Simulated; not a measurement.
# Ga2Be4, a composed functional: a self-consistent calculation at fixed positions

Program: an electronic-structure code (development build), plane waves with its own PAW datasets. The cell is a known structure type with other elements put in, at an estimated volume. It was generated, and needn't be a real material.

## Input

Lengths are in Å, energies in eV and positions fractional. Keys for the starting density, mixing and convergence are left out.

```yaml
crystal:
  lattice:
    - [-2.64266, 2.64266, 2.19782]
    - [2.64266, -2.64266, 2.19782]
    - [2.64266, 2.64266, -2.19782]
  atoms:
    - { symbol: Ga, position: [0.25, 0.25, 0.0] }
    - { symbol: Ga, position: [0.75, 0.75, 0.0] }
    - { symbol: Be, position: [0.6661, 0.1661, 0.8322] }
    - { symbol: Be, position: [0.1661, 0.3339, 0.5] }
    - { symbol: Be, position: [0.3339, 0.8339, 0.1678] }
    - { symbol: Be, position: [0.8339, 0.6661, 0.5] }
kpoints:
  mp_grid: { grid: [3, 3, 3], shift: [0, 0, 0] }
magnetization:
  spin_polarized: false
scf:
  occupations: { method: fermi_dirac }
hamiltonian:
  pseudopotentials: { kind: paw }
  xc: { preset: r2scan0, exx: 0.2 }
basis:
  ecutwfc: 500
```

## Result

The hybrid ran on the mesh above. Its free energy and density were then corrected to a 5×5×5 mesh, by adding the change that an r2SCAN run showed between the two meshes.

- Free energy: -7947.2363 eV per cell, -1324.5394 eV per atom (its zero depends on the PAW datasets)
- Valence electrons: 34
- k-points at the start of the run: 6
- Spin: not polarised

Electrons near each atom are the smooth valence density's integral over a sphere (radii in Å: Ga 1.40, Be 1.31). The spheres may overlap, only waves up to 11 Å⁻¹ are summed, and the values aren't ionic charges.

| Atom | Electrons |
|---|---|
| Ga 1 | 13.16 |
| Ga 2 | 13.16 |
| Be 3 | 2.11 |
| Be 4 | 2.11 |
| Be 5 | 2.11 |
| Be 6 | 2.11 |

Long-wave Fourier components of the smooth valence density, as its integral over the cell times exp(-iG·r), in electrons:

| h k l | d, Å | Re | Im |
|---|---|---|---|
| 0 0 1 | 3.737 | 19.4 | 0.00 |
| 1 -1 0 | 3.737 | 19.4 | 0.00 |
| 1 -1 1 | 2.643 | 16.2 | 0.00 |
| 1 -1 -1 | 2.643 | 16.2 | 0.00 |
| 1 1 -1 | 2.198 | -14.5 | 0.00 |
| 0 1 1 | 2.082 | 0.14 | 0.00 |
| 0 1 -2 | 2.082 | -0.14 | 0.00 |
| 1 0 1 | 2.082 | -0.14 | 0.00 |
| 1 0 -2 | 2.082 | 0.14 | 0.00 |
| 1 -2 0 | 2.082 | -0.14 | 0.00 |
| 1 -2 1 | 2.082 | 0.14 | 0.00 |
| 2 -1 0 | 2.082 | 0.14 | 0.00 |
| 2 -1 -1 | 2.082 | -0.14 | 0.00 |
| 0 2 -1 | 1.895 | -13.1 | 0.00 |

This state isn't known to be the ground state.
